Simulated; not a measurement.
# Br8Ge4, a composed functional: a self-consistent calculation at fixed positions

Program: an electronic-structure code (development build), plane waves with its own PAW datasets. The cell is a known structure type with other elements put in, then strained and with its atoms displaced. It was generated, and needn't be a real material.

## Input

Lengths are in Å, energies in eV and positions fractional. Keys for the starting density, mixing and convergence are left out.

```yaml
crystal:
  lattice:
    - [7.529208, 0.051204, 0.016158]
    - [0.03044, 4.422904, -0.033249]
    - [0.019369, -0.067044, 9.027194]
  atoms:
    - { symbol: Br, position: [0.141114, 0.232112, 0.428145] }
    - { symbol: Br, position: [0.367163, 0.743818, 0.927428] }
    - { symbol: Br, position: [0.641112, 0.243847, 0.06577] }
    - { symbol: Br, position: [0.857691, 0.748352, 0.570986] }
    - { symbol: Ge, position: [0.237052, 0.239546, 0.123799] }
    - { symbol: Ge, position: [0.263129, 0.743586, 0.625296] }
    - { symbol: Ge, position: [0.744743, 0.251055, 0.379449] }
    - { symbol: Ge, position: [0.762524, 0.75993, 0.870914] }
    - { symbol: Br, position: [0.033001, 0.256591, 0.832001] }
    - { symbol: Br, position: [0.469234, 0.736277, 0.335785] }
    - { symbol: Br, position: [0.520419, 0.254649, 0.66659] }
    - { symbol: Br, position: [0.96368, 0.74806, 0.167167] }
kpoints:
  mp_grid: { grid: [3, 4, 2], shift: [0.5, 0.5, 0.0] }
magnetization:
  spin_polarized: false
scf:
  occupations: { method: fermi_dirac, width: 0.07 }
  lower_state_search: "off"
hamiltonian:
  pseudopotentials: { kind: paw }
  xc: { exchange: { rpw86: 0.25, b88: 0.75 }, correlation: lda }
basis:
  ecutwfc: 420
```

## Result

- Free energy: -40111.1099 eV per cell, -3342.5925 eV per atom (its zero depends on the PAW datasets)
- Energy extrapolated to zero smearing: -40111.1099 eV per cell
- Valence electrons: 112
- k-points at the start of the run: 12
- Spin: not polarised

Electrons near each atom are the smooth valence density's integral over a sphere (radii in Å: Br 1.40, Ge 1.40). The spheres may overlap, only waves up to 11 Å⁻¹ are summed, and the values aren't ionic charges.

| Atom | Electrons |
|---|---|
| Br 1 | 6.11 |
| Br 2 | 6.11 |
| Br 3 | 6.11 |
| Br 4 | 6.11 |
| Ge 5 | 12.25 |
| Ge 6 | 12.27 |
| Ge 7 | 12.25 |
| Ge 8 | 12.28 |
| Br 9 | 6.08 |
| Br 10 | 6.08 |
| Br 11 | 6.08 |
| Br 12 | 6.08 |

Long-wave Fourier components of the smooth valence density, as its integral over the cell times exp(-iG·r), in electrons:

| h k l | d, Å | Re | Im |
|---|---|---|---|
| 0 0 1 | 9.026 | -0.47 | 0.85 |
| 1 0 0 | 7.529 | 0.16 | 0.00 |
| 1 0 1 | 5.794 | 0.45 | -0.82 |
| 1 0 -1 | 5.769 | 0.45 | 0.67 |
| 0 0 2 | 4.513 | 2.87 | 0.33 |
| 0 1 0 | 4.422 | 0.59 | 0.01 |
| 0 1 -1 | 3.995 | 24.1 | 0.37 |
| 0 1 1 | 3.948 | -21.9 | -0.71 |
| 1 0 2 | 3.878 | -30.6 | 0.58 |
| 1 0 -2 | 3.863 | 29.7 | 0.12 |
| 1 1 0 | 3.836 | 0.13 | -0.42 |
| 1 -1 0 | 3.790 | 1.19 | 0.93 |
| 2 0 0 | 3.764 | -29.9 | 1.66 |
| 1 1 -1 | 3.544 | -19.0 | 0.91 |

This state isn't known to be the ground state.
